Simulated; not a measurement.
# Tb3Mn3SiGa2, r2SCAN: a self-consistent calculation at fixed positions

Program: an electronic-structure code (development build), plane waves with its own PAW datasets. The cell is strained, with displaced atoms. It was generated, and needn't be a real material.

## Input

Lengths are in Å, energies in eV and positions fractional. Keys for the starting density, mixing and convergence are left out.

```yaml
crystal:
  lattice:
    - [6.832847, 0.051683, 0.062478]
    - [-3.371665, 5.966461, 0.014315]
    - [0.038202, 0.032162, 4.135767]
  atoms:
    - { symbol: Tb, position: [0.587738, 0.031472, 0.527537] }
    - { symbol: Tb, position: [0.407869, 0.405622, 0.541018] }
    - { symbol: Tb, position: [0.938683, 0.536672, 0.505058] }
    - { symbol: Mn, position: [0.240652, 0.966952, 0.060056] }
    - { symbol: Mn, position: [0.706436, 0.77219, 0.984468] }
    - { symbol: Mn, position: [0.05761, 0.297183, 0.983873] }
    - { symbol: Si, position: [0.018033, 0.997849, 0.465808] }
    - { symbol: Ga, position: [0.369859, 0.651194, 0.035155] }
    - { symbol: Ga, position: [0.682728, 0.34864, 0.019823] }
kpoints:
  mp_grid: { grid: [3, 3, 4], shift: [0.0, 0.0, 0.0] }
magnetization:
  spin_polarized: false
scf:
  occupations: { method: cold, width: 0.0767 }
hamiltonian:
  pseudopotentials: { kind: paw }
  xc: r2scan
basis:
  ecutwfc: 500
```

## Result

- Free energy: -49780.6111 eV per cell, -5531.1790 eV per atom (its zero depends on the PAW datasets)
- Energy extrapolated to zero smearing: -49780.6140 eV per cell
- Valence electrons: 132
- k-points at the start of the run: 19
- Spin: not polarised

Electrons near each atom are the smooth valence density's integral over a sphere (radii in Å: Tb 1.40, Mn 1.40, Si 1.40, Ga 1.40). The spheres may overlap, only waves up to 11 Å⁻¹ are summed, and the values aren't ionic charges.

| Atom | Electrons |
|---|---|
| Tb 1 | 16.90 |
| Tb 2 | 16.97 |
| Tb 3 | 16.99 |
| Mn 4 | 14.31 |
| Mn 5 | 14.60 |
| Mn 6 | 14.40 |
| Si 7 | 3.31 |
| Ga 8 | 12.81 |
| Ga 9 | 12.45 |

Long-wave Fourier components of the smooth valence density, as its integral over the cell times exp(-iG·r), in electrons:

| h k l | d, Å | Re | Im |
|---|---|---|---|
| 0 1 0 | 5.991 | -13.0 | -5.42 |
| 1 0 0 | 5.973 | -12.6 | 2.33 |
| 1 -1 0 | 5.897 | -6.27 | 2.52 |
| 0 0 1 | 4.135 | 12.7 | 0.31 |
| 1 1 0 | 3.471 | -11.4 | -6.22 |
| 1 0 1 | 3.438 | 0.32 | -8.25 |
| 0 1 1 | 3.428 | 9.84 | 5.22 |
| 1 -2 0 | 3.426 | -3.31 | -7.37 |
| 2 -1 0 | 3.416 | -3.95 | -14.2 |
| 1 -1 1 | 3.399 | 5.77 | 13.0 |
| 0 1 -1 | 3.379 | 2.27 | 12.4 |
| 1 -1 -1 | 3.373 | 16.1 | 6.42 |
| 1 0 -1 | 3.363 | 10.0 | -4.08 |
| 0 2 0 | 2.996 | 11.4 | 14.1 |

This state isn't known to be the ground state.
